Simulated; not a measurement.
# PrNi2Si2, PBEsol: a self-consistent calculation at fixed positions

Program: an electronic-structure code (development build), plane waves with its own PAW datasets. The cell matches entry 1537830 of the Crystallography Open Database, at 1.031 times its volume per atom.

## Input

Lengths are in Å, energies in eV and positions fractional. Keys for the starting density, mixing and convergence are left out.

```yaml
crystal:
  lattice:
    - [-2.04225721, 2.04225721, 4.858885]
    - [2.04225721, -2.04225721, 4.858885]
    - [2.04225721, 2.04225721, -4.858885]
  atoms:
    - { symbol: Pr, position: [0.0, 0.0, 0.0], spin: -2.0 }
    - { symbol: Ni, position: [0.75, 0.25, 0.5], spin: 2.0 }
    - { symbol: Ni, position: [0.25, 0.75, 0.5], spin: 2.0 }
    - { symbol: Si, position: [0.371, 0.371, 0.0] }
    - { symbol: Si, position: [0.629, 0.629, 0.0] }
kpoints:
  mp_grid: { grid: [5, 5, 6], shift: [0.0, 0.0, 0.5] }
magnetization:
  spin_polarized: true
scf:
  occupations: { method: fermi_dirac }
  lower_state_search: "off"
hamiltonian:
  pseudopotentials: { kind: paw }
  xc: pbesol
basis:
  ecutwfc: 420
```

## Result

- Free energy: -19698.5328 eV per cell, -3939.7066 eV per atom (its zero depends on the PAW datasets)
- Energy extrapolated to zero smearing: -19698.3686 eV per cell
- Valence electrons: 57
- k-points at the start of the run: 45
- Spin: collinear
- Total spin moment of the cell: about -2.0 μB

Electrons near each atom are the smooth valence density's integral over a sphere (radii in Å: Pr 1.40, Ni 1.38, Si 1.40). The spheres may overlap, only waves up to 11 Å⁻¹ are summed, and the values aren't ionic charges. The spin moments are the program's own, from other spheres that don't overlap.

| Atom | Electrons | Spin moment, μB |
|---|---|---|
| Pr 1 | 10.45 | -1.92 |
| Ni 2 | 17.83 | 0.02 |
| Ni 3 | 17.83 | 0.02 |
| Si 4 | 3.55 | 0.01 |
| Si 5 | 3.55 | 0.01 |

Long-wave Fourier components of the smooth valence density, as its integral over the cell times exp(-iG·r), in electrons:

| h k l | d, Å | Re | Im |
|---|---|---|---|
| 1 1 -1 | 4.859 | -23.2 | 0.00 |
| 0 1 0 | 3.765 | 4.89 | 0.00 |
| 0 1 -1 | 3.765 | 4.90 | 0.00 |
| 1 0 0 | 3.765 | 4.89 | 0.00 |
| 1 0 -1 | 3.765 | 4.90 | 0.00 |
| 0 0 1 | 2.888 | -19.6 | 0.00 |
| 1 -1 0 | 2.888 | -19.6 | 0.00 |
| 1 2 -2 | 2.538 | 5.09 | 0.00 |
| 1 2 -1 | 2.538 | 5.09 | 0.00 |
| 2 1 -2 | 2.538 | 5.09 | 0.00 |
| 2 1 -1 | 2.538 | 5.09 | 0.00 |
| 0 2 -1 | 2.483 | 28.4 | 0.00 |
| 1 1 0 | 2.483 | 28.4 | 0.00 |
| 1 1 -2 | 2.483 | 28.4 | 0.00 |

This state isn't known to be the ground state. An open f shell has many self-consistent states, and a run often ends in a higher one.
